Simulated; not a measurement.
# Bi2PbTe2Pd2, RPBE with spin-orbit coupling: a self-consistent calculation at fixed positions

Program: an electronic-structure code (development build), plane waves with its own PAW datasets. The cell is a known structure type with other elements put in, then strained and with its atoms displaced. It was generated, and needn't be a real material.

## Input

Lengths are in Å, energies in eV and positions fractional. Keys for the starting density, mixing and convergence are left out.

```yaml
crystal:
  lattice:
    - [2.007354, 3.752308, -0.072527]
    - [-1.994461, 3.744864, -0.058059]
    - [-0.049939, -2.736904, 13.336812]
  atoms:
    - { symbol: Bi, position: [0.552115, 0.57904, 0.735564] }
    - { symbol: Bi, position: [0.417483, 0.419453, 0.25258] }
    - { symbol: Pb, position: [0.997807, 0.031019, 0.005375] }
    - { symbol: Te, position: [0.854828, 0.866322, 0.5944] }
    - { symbol: Te, position: [0.120224, 0.147483, 0.389307] }
    - { symbol: Pd, position: [0.300602, 0.275875, 0.881931], spin: 1, spin_axis: [-0.00367, -0.20102, 0.97958] }
    - { symbol: Pd, position: [0.698639, 0.689675, 0.113778], spin: 1, spin_axis: [-0.00367, -0.20102, 0.97958] }
kpoints:
  mp_grid: { grid: [5, 5, 2], shift: [0.5, 0.5, 0.5] }
magnetization:
  noncollinear: true
  spin_orbit: true
scf:
  occupations: { method: fermi_dirac }
hamiltonian:
  pseudopotentials: { kind: paw_fr }
  xc: rpbe
basis:
  ecutwfc: 420
```

## Result

- Free energy: -64816.1981 eV per cell, -9259.4569 eV per atom (its zero depends on the PAW datasets)
- Energy extrapolated to zero smearing: -64816.1454 eV per cell
- Valence electrons: 112
- k-points at the start of the run: 50
- Spin: spinor wavefunctions, with every site's spin moment under 0.01 μB

Electrons near each atom are the smooth valence density's integral over a sphere (radii in Å: Bi 1.40, Pb 1.40, Te 1.40, Pd 1.40). The spheres may overlap, only waves up to 11 Å⁻¹ are summed, and the values aren't ionic charges.

| Atom | Electrons |
|---|---|
| Bi 1 | 12.78 |
| Bi 2 | 12.81 |
| Pb 3 | 12.08 |
| Te 4 | 14.04 |
| Te 5 | 14.05 |
| Pd 6 | 17.13 |
| Pd 7 | 17.26 |

Long-wave Fourier components of the smooth valence density, as its integral over the cell times exp(-iG·r), in electrons:

| h k l | d, Å | Re | Im |
|---|---|---|---|
| 0 0 1 | 13.287 | 13.4 | -1.42 |
| 0 0 2 | 6.643 | -1.91 | -1.80 |
| 0 0 3 | 4.429 | 5.21 | 0.01 |
| 1 1 -1 | 3.743 | 2.11 | -3.23 |
| 1 1 0 | 3.659 | -5.04 | -3.05 |
| 1 1 -2 | 3.549 | -9.90 | 1.20 |
| 1 0 0 | 3.514 | -1.98 | -0.37 |
| 0 1 0 | 3.508 | -1.06 | -3.08 |
| 1 0 -1 | 3.494 | -7.52 | 1.10 |
| 0 1 -1 | 3.477 | -4.57 | -3.69 |
| 1 1 1 | 3.346 | -13.2 | -3.89 |
| 0 0 4 | 3.322 | -16.3 | -3.41 |
| 0 1 1 | 3.312 | -8.29 | -0.95 |
| 1 0 1 | 3.308 | -7.89 | -3.41 |

This state isn't known to be the ground state.
